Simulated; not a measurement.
# Fe2F4, PBEsol +U: a self-consistent calculation at fixed positions

Program: an electronic-structure code (development build), plane waves with its own PAW datasets. The cell is a known structure type with other elements put in, at an estimated volume. It was generated, and needn't be a real material.

## Input

Lengths are in Å, energies in eV and positions fractional. Keys for the starting density, mixing and convergence are left out.

```yaml
crystal:
  lattice:
    - [4.96630377, 0.0, 0.0]
    - [0.0, 4.96630377, 0.0]
    - [0.0, 0.0, 3.26460811]
  atoms:
    - { symbol: Fe, position: [0.0, 0.0, 0.0], spin: 4.0 }
    - { symbol: Fe, position: [0.5, 0.5, 0.5], spin: 4.0 }
    - { symbol: F, position: [0.304, 0.304, 0.0] }
    - { symbol: F, position: [0.696, 0.696, 0.0] }
    - { symbol: F, position: [0.804, 0.196, 0.5] }
    - { symbol: F, position: [0.196, 0.804, 0.5] }
kpoints:
  mp_grid: { grid: [4, 4, 6], shift: [0.0, 0.0, 0.5] }
magnetization:
  spin_polarized: true
scf:
  occupations: { method: fermi_dirac, width: 0.0496 }
  lower_state_search: full
hamiltonian:
  pseudopotentials: { kind: paw }
  xc: pbesol
  hubbard:
    projectors: all-electron-ortho-atomic
    sites: [{ species: Fe, l: d, u_eff: 5.62 }]
basis:
  ecutwfc: 420
```

## Result

- Free energy: -12097.4770 eV per cell, -2016.2462 eV per atom (its zero depends on the PAW datasets)
- Energy extrapolated to zero smearing: -12097.4770 eV per cell
- Valence electrons: 60
- k-points at the start of the run: 48 (the crystal's symmetry wasn't imposed)
- Spin: collinear
- Total spin moment of the cell: about 0.0 μB

Electrons near each atom are the smooth valence density's integral over a sphere (radii in Å: Fe 1.40, F 0.96). The spheres may overlap, only waves up to 11 Å⁻¹ are summed, and the values aren't ionic charges. The spin moments are the program's own, from other spheres that don't overlap.

| Atom | Electrons | Spin moment, μB |
|---|---|---|
| Fe 1 | 15.06 | -3.53 |
| Fe 2 | 15.06 | 3.53 |
| F 3 | 6.70 | 0.01 |
| F 4 | 6.70 | 0.01 |
| F 5 | 6.70 | -0.01 |
| F 6 | 6.70 | -0.01 |

Long-wave Fourier components of the smooth valence density, as its integral over the cell times exp(-iG·r), in electrons:

| h k l | d, Å | Re | Im |
|---|---|---|---|
| 1 1 0 | 3.512 | 26.8 | 0.00 |
| 1 -1 0 | 3.512 | 26.8 | 0.00 |
| 0 1 1 | 2.728 | 14.4 | 0.00 |
| 0 1 -1 | 2.728 | 14.4 | 0.00 |
| 1 0 1 | 2.728 | 14.4 | 0.00 |
| 1 0 -1 | 2.728 | 14.4 | 0.00 |
| 0 2 0 | 2.483 | 5.09 | 0.00 |
| 2 0 0 | 2.483 | 5.09 | 0.00 |
| 1 1 1 | 2.391 | -16.7 | 0.00 |
| 1 1 -1 | 2.391 | -16.7 | 0.00 |
| 1 -1 1 | 2.391 | 16.7 | 0.00 |
| 1 -1 -1 | 2.391 | 16.7 | 0.00 |
| 1 2 0 | 2.221 | 10.7 | 0.00 |
| 1 -2 0 | 2.221 | -10.7 | 0.00 |

This state isn't known to be the ground state.
